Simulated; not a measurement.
# Pa, r2SCAN +U: a self-consistent calculation at fixed positions

Program: an electronic-structure code (development build), plane waves with its own PAW datasets. The cell matches entry 2310022 of the Crystallography Open Database, at 1.012 times its volume per atom.

## Input

Lengths are in Å, energies in eV and positions fractional. Keys for the starting density, mixing and convergence are left out.

```yaml
crystal:
  lattice:
    - [-1.970197, 1.970197, 1.62535]
    - [1.970197, -1.970197, 1.62535]
    - [1.970197, 1.970197, -1.62535]
  atoms:
    - { symbol: Pa, position: [0.0, 0.0, 0.0] }
kpoints:
  mp_grid: { grid: [7, 7, 6], shift: [0.0, 0.0, 0.0] }
magnetization:
  spin_polarized: false
scf:
  occupations: { method: fermi_dirac, width: 0.0607 }
  lower_state_search: "off"
hamiltonian:
  pseudopotentials: { kind: paw }
  xc: r2scan
  hubbard:
    projectors: all-electron-ortho-atomic
    sites: [{ species: Pa, l: f, u_eff: 3.25 }]
basis:
  ecutwfc: 500
```

## Result

- Free energy: -13655.6865 eV per cell, -13655.6865 eV per atom (its zero depends on the PAW datasets)
- Energy extrapolated to zero smearing: -13655.6785 eV per cell
- Valence electrons: 13
- k-points at the start of the run: 88
- Spin: not polarised

Electrons near each atom are the smooth valence density's integral over a sphere (radii in Å: Pa 1.40). The spheres may overlap, only waves up to 11 Å⁻¹ are summed, and the values aren't ionic charges.

| Atom | Electrons |
|---|---|
| Pa 1 | 9.90 |

Eigenvalues of the Hubbard occupation matrices (for one spin):

- Pa 1 5f: 0.02 0.04 0.06 0.06 0.07 0.17 0.17

Long-wave Fourier components of the smooth valence density, as its integral over the cell times exp(-iG·r), in electrons:

| h k l | d, Å | Re | Im |
|---|---|---|---|
| 0 0 1 | 2.786 | 3.88 | 0.00 |
| 1 -1 0 | 2.786 | 3.92 | 0.00 |
| 0 1 0 | 2.507 | 3.00 | 0.00 |
| 0 1 -1 | 2.507 | 3.00 | 0.00 |
| 1 0 0 | 2.507 | 3.00 | 0.00 |
| 1 0 -1 | 2.507 | 3.00 | 0.00 |
| 1 -1 1 | 1.970 | 1.37 | 0.00 |
| 1 -1 -1 | 1.970 | 1.37 | 0.00 |
| 1 1 -1 | 1.625 | 0.52 | 0.00 |
| 0 1 1 | 1.549 | 0.30 | 0.00 |
| 0 1 -2 | 1.549 | 0.30 | 0.00 |
| 1 0 1 | 1.549 | 0.30 | 0.00 |
| 1 0 -2 | 1.549 | 0.30 | 0.00 |
| 1 -2 0 | 1.549 | 0.29 | 0.00 |

This state isn't known to be the ground state.
